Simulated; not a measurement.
# Bi2Cl3Au2S2, LDA: a self-consistent calculation at fixed positions

Program: an electronic-structure code (development build), plane waves with its own PAW datasets. The cell is a crystal's, with a point defect. It was generated, and needn't be a real material.

## Input

Lengths are in Å, energies in eV and positions fractional. Keys for the starting density, mixing and convergence are left out.

```yaml
crystal:
  lattice:
    - [3.88301, 0.022381, 0.018257]
    - [1.905455, -6.264258, 0.035318]
    - [-0.039546, 0.035219, -8.399595]
  atoms:
    - { symbol: Bi, position: [0.301668, 0.391624, 0.747548] }
    - { symbol: Bi, position: [0.691923, 0.599461, 0.251034] }
    - { symbol: Cl, position: [0.647349, 0.704342, 0.939245] }
    - { symbol: Cl, position: [0.655655, 0.700911, 0.560122] }
    - { symbol: Cl, position: [0.346434, 0.293702, 0.060992] }
    - { symbol: Au, position: [0.007415, 0.993441, 0.499579] }
    - { symbol: Au, position: [0.985514, 0.998741, 0.001554] }
    - { symbol: S, position: [0.938558, 0.119574, 0.744504] }
    - { symbol: S, position: [0.067908, 0.884854, 0.250691] }
kpoints:
  mp_grid: { grid: [5, 3, 2], shift: [0.0, 0.5, 0.0] }
magnetization:
  spin_polarized: false
scf:
  occupations: { method: fermi_dirac }
  lower_state_search: "off"
hamiltonian:
  pseudopotentials: { kind: paw }
  xc: lda
total_charge: -1
basis:
  ecutwfc: 420
```

## Result

- Free energy: -54764.0542 eV per cell, -6084.8949 eV per atom (its zero depends on the PAW datasets)
- Energy extrapolated to zero smearing: -54763.9875 eV per cell
- Valence electrons: 102
- k-points at the start of the run: 16
- Spin: not polarised

Electrons near each atom are the smooth valence density's integral over a sphere (radii in Å: Bi 1.40, Cl 1.28, Au 1.40, S 1.32). The spheres may overlap, only waves up to 11 Å⁻¹ are summed, and the values aren't ionic charges.

| Atom | Electrons |
|---|---|
| Bi 1 | 12.83 |
| Bi 2 | 12.82 |
| Cl 3 | 6.25 |
| Cl 4 | 6.25 |
| Cl 5 | 6.25 |
| Au 6 | 18.20 |
| Au 7 | 18.16 |
| S 8 | 5.75 |
| S 9 | 5.80 |

Long-wave Fourier components of the smooth valence density, as its integral over the cell times exp(-iG·r), in electrons:

| h k l | d, Å | Re | Im |
|---|---|---|---|
| 0 0 1 | 8.399 | 5.41 | 2.10 |
| 0 1 0 | 6.275 | 15.9 | 5.77 |
| 0 1 -1 | 5.047 | -15.2 | -4.60 |
| 0 1 1 | 5.007 | 12.8 | -5.68 |
| 0 0 2 | 4.199 | 11.5 | -3.98 |
| 1 0 0 | 3.721 | 19.5 | 3.85 |
| 1 1 0 | 3.697 | 19.7 | -2.76 |
| 0 1 -2 | 3.504 | 36.7 | 3.34 |
| 0 1 2 | 3.477 | 30.0 | 4.57 |
| 1 0 -1 | 3.411 | -12.9 | -0.74 |
| 1 1 -1 | 3.398 | 8.83 | 6.04 |
| 1 0 1 | 3.394 | 8.12 | -2.06 |
| 1 1 1 | 3.370 | -13.5 | 2.21 |
| 0 2 0 | 3.138 | 19.7 | -0.81 |

This state isn't known to be the ground state.
